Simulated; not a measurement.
# Bi2O2Co2, r2SCAN: a self-consistent calculation at fixed positions

Program: an electronic-structure code (development build), plane waves with its own PAW datasets. The cell is a known structure type with other elements put in, then strained and with its atoms displaced. It was generated, and needn't be a real material.

## Input

Lengths are in Å, energies in eV and positions fractional. Keys for the starting density, mixing and convergence are left out.

```yaml
crystal:
  lattice:
    - [3.544424, -0.00644, 0.012866]
    - [-0.00644, 3.435597, -0.005631]
    - [0.026617, -0.01165, 7.420528]
  atoms:
    - { symbol: Bi, position: [0.973402, 0.458324, 0.165517] }
    - { symbol: Bi, position: [0.453297, 0.001364, 0.847445] }
    - { symbol: O, position: [0.026078, 0.021939, 0.995472] }
    - { symbol: O, position: [0.493023, 0.550961, 0.012943] }
    - { symbol: Co, position: [0.030397, 0.515782, 0.653636] }
    - { symbol: Co, position: [0.483813, 0.037741, 0.356833] }
kpoints:
  mp_grid: { grid: [5, 5, 3], shift: [0.5, 0.0, 0.0] }
magnetization:
  spin_polarized: true
scf:
  occupations: { method: fermi_dirac }
hamiltonian:
  pseudopotentials: { kind: paw }
  xc: r2scan
basis:
  ecutwfc: 500
```

## Result

- Free energy: -36211.9495 eV per cell, -6035.3249 eV per atom (its zero depends on the PAW datasets)
- Energy extrapolated to zero smearing: -36211.9279 eV per cell
- Valence electrons: 76
- k-points at the start of the run: 38
- Spin: collinear
- Total spin moment of the cell: about 3.8 μB

Electrons near each atom are the smooth valence density's integral over a sphere (radii in Å: Bi 1.40, O 0.95, Co 1.39). The spheres may overlap, only waves up to 11 Å⁻¹ are summed, and the values aren't ionic charges. The spin moments are the program's own, from other spheres that don't overlap.

| Atom | Electrons | Spin moment, μB |
|---|---|---|
| Bi 1 | 13.27 | 0.00 |
| Bi 2 | 13.51 | 0.00 |
| O 3 | 6.06 | 0.00 |
| O 4 | 5.97 | 0.01 |
| Co 5 | 16.19 | 1.93 |
| Co 6 | 16.19 | 1.93 |

Long-wave Fourier components of the smooth valence density, as its integral over the cell times exp(-iG·r), in electrons:

| h k l | d, Å | Re | Im |
|---|---|---|---|
| 0 0 1 | 7.420 | 6.49 | -0.25 |
| 0 0 2 | 3.710 | -6.31 | 0.66 |
| 1 0 0 | 3.544 | 0.03 | -6.10 |
| 0 1 0 | 3.436 | 0.21 | -3.36 |
| 1 0 1 | 3.207 | 4.52 | 7.89 |
| 1 0 -1 | 3.189 | -3.91 | -6.72 |
| 0 1 -1 | 3.121 | 5.47 | 7.03 |
| 0 1 1 | 3.114 | -4.63 | -5.33 |
| 1 0 2 | 2.572 | -0.63 | -32.1 |
| 1 0 -2 | 2.554 | -4.11 | 32.6 |
| 0 1 -2 | 2.525 | -0.06 | -31.9 |
| 0 1 2 | 2.517 | 5.11 | 35.3 |
| 0 0 3 | 2.474 | 16.6 | -1.20 |
| 1 -1 0 | 2.471 | -26.3 | -2.66 |

This state isn't known to be the ground state.
